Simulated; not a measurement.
# Ag4F12Rb4, r2SCAN: a self-consistent calculation at fixed positions

Program: an electronic-structure code (development build), plane waves with its own PAW datasets. The cell is a slab in vacuum. It was generated, and needn't be a real material.

## Input

Lengths are in Å, energies in eV and positions fractional. Keys for the starting density, mixing and convergence are left out.

```yaml
crystal:
  lattice:
    - [6.008372, 0.0, 0.0]
    - [-2.855477, 5.384758, 0.0]
    - [0.0, 0.0, 25.63305481]
  atoms:
    - { symbol: Ag, position: [0.838388, 0.188873, 0.47517936] }
    - { symbol: Ag, position: [0.209832, 0.839888, 0.67405086] }
    - { symbol: Ag, position: [0.164203, 0.871473, 0.3782482] }
    - { symbol: Ag, position: [0.526927, 0.52413, 0.57519541] }
    - { symbol: F, position: [0.306699, 0.705953, 0.32713451] }
    - { symbol: F, position: [0.682963, 0.358399, 0.52650119] }
    - { symbol: F, position: [0.003118, 0.057806, 0.4272287] }
    - { symbol: F, position: [0.346783, 0.673105, 0.6227801] }
    - { symbol: Rb, position: [0.785094, 0.199946, 0.33166472] }
    - { symbol: Rb, position: [0.170355, 0.853019, 0.52663659] }
    - { symbol: Rb, position: [0.487189, 0.532479, 0.42715752] }
    - { symbol: Rb, position: [0.869387, 0.18269, 0.61844409] }
    - { symbol: F, position: [0.767795, 0.677634, 0.32594914] }
    - { symbol: F, position: [0.149869, 0.329633, 0.52190985] }
    - { symbol: F, position: [0.292439, 0.182606, 0.33715437] }
    - { symbol: F, position: [0.666525, 0.834178, 0.52770976] }
    - { symbol: F, position: [0.533874, 0.044293, 0.4291259] }
    - { symbol: F, position: [0.904569, 0.70342, 0.6259261] }
    - { symbol: F, position: [0.988194, 0.556449, 0.42174137] }
    - { symbol: F, position: [0.363022, 0.204245, 0.61901665] }
kpoints:
  mp_grid: { grid: [4, 4, 1], shift: [0.0, 0.5, 0.0] }
magnetization:
  spin_polarized: false
scf:
  occupations: { method: fermi_dirac }
hamiltonian:
  pseudopotentials: { kind: paw }
  xc: r2scan
basis:
  ecutwfc: 500
efield:
  axis: 3
  dipole_correction: true
```

## Result

- Free energy: -53247.1782 eV per cell, -2662.3589 eV per atom (its zero depends on the PAW datasets)
- Energy extrapolated to zero smearing: -53247.0814 eV per cell
- Valence electrons: 196
- k-points at the start of the run: 8
- Spin: not polarised

Electrons near each atom are the smooth valence density's integral over a sphere (radii in Å: Ag 1.40, F 0.96, Rb 1.40). The spheres may overlap, only waves up to 11 Å⁻¹ are summed, and the values aren't ionic charges.

| Atom | Electrons |
|---|---|
| Ag 1 | 18.24 |
| Ag 2 | 18.04 |
| Ag 3 | 18.05 |
| Ag 4 | 18.11 |
| F 5 | 6.61 |
| F 6 | 6.71 |
| F 7 | 6.72 |
| F 8 | 6.73 |
| Rb 9 | 7.45 |
| Rb 10 | 7.46 |
| Rb 11 | 7.45 |
| Rb 12 | 7.45 |
| F 13 | 6.58 |
| F 14 | 6.71 |
| F 15 | 6.65 |
| F 16 | 6.71 |
| F 17 | 6.71 |
| F 18 | 6.73 |
| F 19 | 6.70 |
| F 20 | 6.70 |

Long-wave Fourier components of the smooth valence density, as the integral over the cell of the density times exp(-iG·r), in electrons:

| h k l | d, Å | Re | Im |
|---|---|---|---|
| 0 0 1 | 25.633 | -150 | -4.74 |
| 0 0 2 | 12.816 | 49.7 | 3.60 |
| 0 0 3 | 8.544 | 27.8 | 2.33 |
| 0 0 4 | 6.408 | -39.2 | -6.08 |
| 0 1 0 | 5.385 | 9.33 | 12.4 |
| 1 0 0 | 5.308 | 6.08 | -12.7 |
| 0 1 1 | 5.270 | -11.6 | -8.72 |
| 0 1 -1 | 5.270 | 4.09 | 7.31 |
| 1 0 1 | 5.198 | 4.03 | -7.01 |
| 1 0 -1 | 5.198 | -10.8 | 8.89 |
| 1 -1 0 | 5.185 | -8.57 | -14.4 |
| 0 0 5 | 5.127 | 6.30 | 2.81 |
| 1 -1 1 | 5.082 | 4.92 | 5.88 |
| 1 -1 -1 | 5.082 | 0.61 | 1.18 |

This state isn't known to be the ground state.
